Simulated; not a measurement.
# K2Cu2Se8Nd4, PBE: a self-consistent calculation at fixed positions

Program: an electronic-structure code (development build), plane waves with its own PAW datasets. The cell is a known structure type with other elements put in, then strained and with its atoms displaced. It was generated, and needn't be a real material.

## Input

Lengths are in Å, energies in eV and positions fractional. Keys for the starting density, mixing and convergence are left out.

```yaml
crystal:
  lattice:
    - [4.057328, 0.031724, 0.094291]
    - [1.974957, -6.91428, -0.026181]
    - [-0.32682, -0.150126, -14.11989]
  atoms:
    - { symbol: K, position: [0.115371, 0.785236, 0.750305] }
    - { symbol: K, position: [0.872456, 0.229986, 0.243473] }
    - { symbol: Cu, position: [0.83519, 0.323534, 0.7435] }
    - { symbol: Cu, position: [0.150201, 0.659084, 0.254892] }
    - { symbol: Se, position: [0.293095, 0.473023, 0.391939] }
    - { symbol: Se, position: [0.753894, 0.544384, 0.893634] }
    - { symbol: Se, position: [0.759421, 0.504553, 0.603524] }
    - { symbol: Se, position: [0.273845, 0.454192, 0.108029] }
    - { symbol: Nd, position: [0.34657, 0.255267, 0.939748] }
    - { symbol: Nd, position: [0.640644, 0.729603, 0.433932] }
    - { symbol: Nd, position: [0.647802, 0.751882, 0.068161] }
    - { symbol: Nd, position: [0.389225, 0.268693, 0.563201] }
    - { symbol: Se, position: [0.4079, 0.136974, 0.757114] }
    - { symbol: Se, position: [0.554081, 0.867902, 0.234231] }
    - { symbol: Se, position: [0.029783, 0.998043, 0.003105] }
    - { symbol: Se, position: [0.992814, 0.996495, 0.503694] }
kpoints:
  mp_grid: { grid: [5, 3, 2], shift: [0.0, 0.0, 0.0] }
magnetization:
  spin_polarized: false
scf:
  occupations: { method: fermi_dirac }
  lower_state_search: "off"
hamiltonian:
  pseudopotentials: { kind: paw }
  xc: pbe
basis:
  ecutwfc: 420
```

## Result

- Free energy: -89418.0320 eV per cell, -5588.6270 eV per atom (its zero depends on the PAW datasets)
- Energy extrapolated to zero smearing: -89416.8105 eV per cell
- Valence electrons: 240
- k-points at the start of the run: 16
- Spin: not polarised

Electrons near each atom are the smooth valence density's integral over a sphere (radii in Å: K 1.40, Cu 1.40, Se 1.40, Nd 1.40). The spheres may overlap, only waves up to 11 Å⁻¹ are summed, and the values aren't ionic charges.

| Atom | Electrons |
|---|---|
| K 1 | 7.87 |
| K 2 | 7.87 |
| Cu 3 | 18.68 |
| Cu 4 | 18.65 |
| Se 5 | 15.29 |
| Se 6 | 15.12 |
| Se 7 | 15.33 |
| Se 8 | 15.17 |
| Nd 9 | 11.66 |
| Nd 10 | 11.63 |
| Nd 11 | 11.70 |
| Nd 12 | 11.70 |
| Se 13 | 15.23 |
| Se 14 | 15.28 |
| Se 15 | 15.22 |
| Se 16 | 15.13 |

Long-wave Fourier components of the smooth valence density, as its integral over the cell times exp(-iG·r), in electrons:

| h k l | d, Å | Re | Im |
|---|---|---|---|
| 0 0 1 | 14.106 | 1.16 | -1.19 |
| 0 0 2 | 7.053 | -4.72 | -4.23 |
| 0 1 0 | 6.928 | -26.7 | -3.11 |
| 0 1 1 | 6.270 | 53.7 | 4.06 |
| 0 1 -1 | 6.168 | -43.1 | -0.60 |
| 0 1 2 | 4.995 | 4.89 | -2.08 |
| 0 1 -2 | 4.892 | 14.2 | 3.19 |
| 0 0 3 | 4.702 | -3.64 | -0.35 |
| 0 1 3 | 3.929 | -14.9 | -5.91 |
| 1 0 0 | 3.906 | 2.80 | -1.81 |
| 1 1 0 | 3.875 | -3.42 | -0.97 |
| 0 1 -3 | 3.854 | 6.33 | 0.24 |
| 1 0 -1 | 3.814 | 28.1 | -8.75 |
| 1 1 -1 | 3.774 | -42.4 | -3.89 |

This state isn't known to be the ground state.
